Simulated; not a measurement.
# Sb2Fe4O8, PBE +U: a self-consistent calculation at fixed positions

Program: an electronic-structure code (development build), plane waves with its own PAW datasets. The cell is a known structure type with other elements put in, at an estimated volume. It was generated, and needn't be a real material.

## Input

Lengths are in Å, energies in eV and positions fractional. Keys for the starting density, mixing and convergence are left out.

```yaml
crystal:
  lattice:
    - [0.0, 4.47664993, 4.47664993]
    - [4.47664993, 0.0, 4.47664993]
    - [4.47664993, 4.47664993, 0.0]
  atoms:
    - { symbol: Sb, position: [0.0, 0.0, 0.0] }
    - { symbol: Sb, position: [0.25, 0.25, 0.25] }
    - { symbol: Fe, position: [0.625, 0.625, 0.625], spin: 4.0 }
    - { symbol: Fe, position: [0.125, 0.625, 0.625], spin: 4.0 }
    - { symbol: Fe, position: [0.625, 0.625, 0.125], spin: -4.0 }
    - { symbol: Fe, position: [0.625, 0.125, 0.625], spin: -4.0 }
    - { symbol: O, position: [0.38, 0.38, 0.38] }
    - { symbol: O, position: [0.39, 0.87, 0.87] }
    - { symbol: O, position: [0.38, 0.38, 0.86] }
    - { symbol: O, position: [0.87, 0.39, 0.87] }
    - { symbol: O, position: [0.86, 0.38, 0.38] }
    - { symbol: O, position: [0.87, 0.87, 0.87] }
    - { symbol: O, position: [0.38, 0.86, 0.38] }
    - { symbol: O, position: [0.87, 0.87, 0.39] }
kpoints:
  mp_grid: { grid: [4, 4, 4], shift: [0.0, 0.0, 0.0] }
magnetization:
  spin_polarized: true
scf:
  occupations: { method: fermi_dirac, width: 0.0494 }
hamiltonian:
  pseudopotentials: { kind: paw }
  xc: pbe
  hubbard:
    projectors: all-electron-ortho-atomic
    sites: [{ species: Fe, l: d, u_eff: 4.59 }]
total_charge: 1
basis:
  ecutwfc: 420
```

## Result

- Free energy: -35430.3700 eV per cell, -2530.7407 eV per atom (its zero depends on the PAW datasets)
- Energy extrapolated to zero smearing: -35430.3543 eV per cell
- Valence electrons: 141
- k-points at the start of the run: 36 (the crystal's symmetry wasn't imposed)
- Spin: collinear
- Total spin moment of the cell: about 0.0 μB

Electrons near each atom are the smooth valence density's integral over a sphere (radii in Å: Sb 1.40, Fe 1.40, O 0.95). The spheres may overlap, only waves up to 11 Å⁻¹ are summed, and the values aren't ionic charges. The spin moments are the program's own, from other spheres that don't overlap.

| Atom | Electrons | Spin moment, μB |
|---|---|---|
| Sb 1 | 13.30 | 0.00 |
| Sb 2 | 13.30 | 0.00 |
| Fe 3 | 15.11 | 3.52 |
| Fe 4 | 15.11 | 3.51 |
| Fe 5 | 15.11 | -3.51 |
| Fe 6 | 15.11 | -3.51 |
| O 7 | 5.64 | -0.03 |
| O 8 | 5.64 | -0.02 |
| O 9 | 5.64 | 0.02 |
| O 10 | 5.64 | 0.02 |
| O 11 | 5.64 | -0.02 |
| O 12 | 5.64 | -0.03 |
| O 13 | 5.64 | 0.02 |
| O 14 | 5.64 | 0.02 |

Long-wave Fourier components of the smooth valence density, as its integral over the cell times exp(-iG·r), in electrons:

| h k l | d, Å | Re | Im |
|---|---|---|---|
| 0 0 1 | 5.169 | -9.20 | 9.20 |
| 0 1 0 | 5.169 | -9.20 | 9.20 |
| 1 0 0 | 5.169 | -9.19 | 9.19 |
| 1 1 1 | 5.169 | -9.20 | -9.20 |
| 0 1 -1 | 3.166 | 18.3 | 0.00 |
| 1 0 -1 | 3.166 | 18.3 | 0.00 |
| 1 1 2 | 3.166 | 18.3 | 0.00 |
| 1 -1 0 | 3.166 | 18.3 | 0.00 |
| 1 2 1 | 3.166 | 18.3 | 0.00 |
| 2 1 1 | 3.166 | 18.3 | 0.00 |
| 0 1 2 | 2.700 | 22.6 | 22.6 |
| 0 2 1 | 2.700 | 22.6 | 22.6 |
| 1 0 2 | 2.700 | 22.6 | 22.6 |
| 1 1 -1 | 2.700 | 22.7 | -22.7 |

This state isn't known to be the ground state.
